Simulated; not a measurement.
# Fe2Au4Se8, a composed functional: a self-consistent calculation at fixed positions

Program: an electronic-structure code (development build), plane waves with its own PAW datasets. The cell is a known structure type with other elements put in, then strained and with its atoms displaced. It was generated, and needn't be a real material.

## Input

Lengths are in Å, energies in eV and positions fractional. Keys for the starting density, mixing and convergence are left out.

```yaml
crystal:
  lattice:
    - [-0.068254, 5.174497, 5.362136]
    - [5.392099, -0.095465, 5.389348]
    - [5.367748, 5.177358, -0.071114]
  atoms:
    - { symbol: Fe, position: [0.050581, 0.014005, 0.94052] }
    - { symbol: Fe, position: [0.254743, 0.283501, 0.224491] }
    - { symbol: Au, position: [0.596144, 0.639817, 0.644836] }
    - { symbol: Au, position: [0.078382, 0.628918, 0.660695] }
    - { symbol: Au, position: [0.649583, 0.616321, 0.111521] }
    - { symbol: Au, position: [0.657262, 0.116043, 0.637314] }
    - { symbol: Se, position: [0.414924, 0.371736, 0.359635] }
    - { symbol: Se, position: [0.423841, 0.867331, 0.852502] }
    - { symbol: Se, position: [0.434066, 0.374752, 0.78177] }
    - { symbol: Se, position: [0.934625, 0.33091, 0.87771] }
    - { symbol: Se, position: [0.806406, 0.360271, 0.427436] }
    - { symbol: Se, position: [0.862834, 0.848566, 0.92887] }
    - { symbol: Se, position: [0.348534, 0.853743, 0.377816] }
    - { symbol: Se, position: [0.863386, 0.905368, 0.381523] }
kpoints:
  mp_grid: { grid: [3, 3, 3], shift: [0.0, 0.0, 0.0] }
magnetization:
  spin_polarized: false
scf:
  occupations: { method: gaussian, width: 0.0119 }
  lower_state_search: "off"
hamiltonian:
  pseudopotentials: { kind: paw }
  xc: { exchange: r2scan, correlation: pbe }
basis:
  ecutwfc: 500
```

## Result

- Free energy: -105429.9671 eV per cell, -7530.7119 eV per atom (its zero depends on the PAW datasets)
- Energy extrapolated to zero smearing: -105429.9662 eV per cell
- Valence electrons: 236
- k-points at the start of the run: 14
- Spin: not polarised

Electrons near each atom are the smooth valence density's integral over a sphere (radii in Å: Fe 1.40, Au 1.40, Se 1.40). The spheres may overlap, only waves up to 11 Å⁻¹ are summed, and the values aren't ionic charges.

| Atom | Electrons |
|---|---|
| Fe 1 | 16.03 |
| Fe 2 | 15.10 |
| Au 3 | 17.94 |
| Au 4 | 17.89 |
| Au 5 | 17.99 |
| Au 6 | 18.42 |
| Se 7 | 15.06 |
| Se 8 | 15.29 |
| Se 9 | 15.42 |
| Se 10 | 15.41 |
| Se 11 | 15.44 |
| Se 12 | 15.20 |
| Se 13 | 14.93 |
| Se 14 | 14.95 |

Long-wave Fourier components of the smooth valence density, as its integral over the cell times exp(-iG·r), in electrons:

| h k l | d, Å | Re | Im |
|---|---|---|---|
| 0 1 0 | 6.233 | -8.30 | 7.26 |
| 0 0 1 | 6.193 | -9.60 | 24.8 |
| 1 0 0 | 6.188 | -14.4 | 19.5 |
| 1 1 1 | 6.084 | -20.1 | -19.2 |
| 0 1 1 | 5.413 | 1.27 | 7.57 |
| 1 1 0 | 5.410 | 9.87 | -1.69 |
| 1 0 1 | 5.222 | 8.09 | -1.44 |
| 1 0 -1 | 3.843 | 31.0 | -7.51 |
| 1 2 1 | 3.811 | 24.8 | -5.71 |
| 0 1 -1 | 3.793 | 23.3 | 3.59 |
| 1 -1 0 | 3.792 | 27.5 | 1.00 |
| 1 1 2 | 3.726 | 28.2 | -0.57 |
| 2 1 1 | 3.723 | 25.2 | -20.9 |
| 1 1 -1 | 3.271 | 0.42 | -29.3 |

This state isn't known to be the ground state.
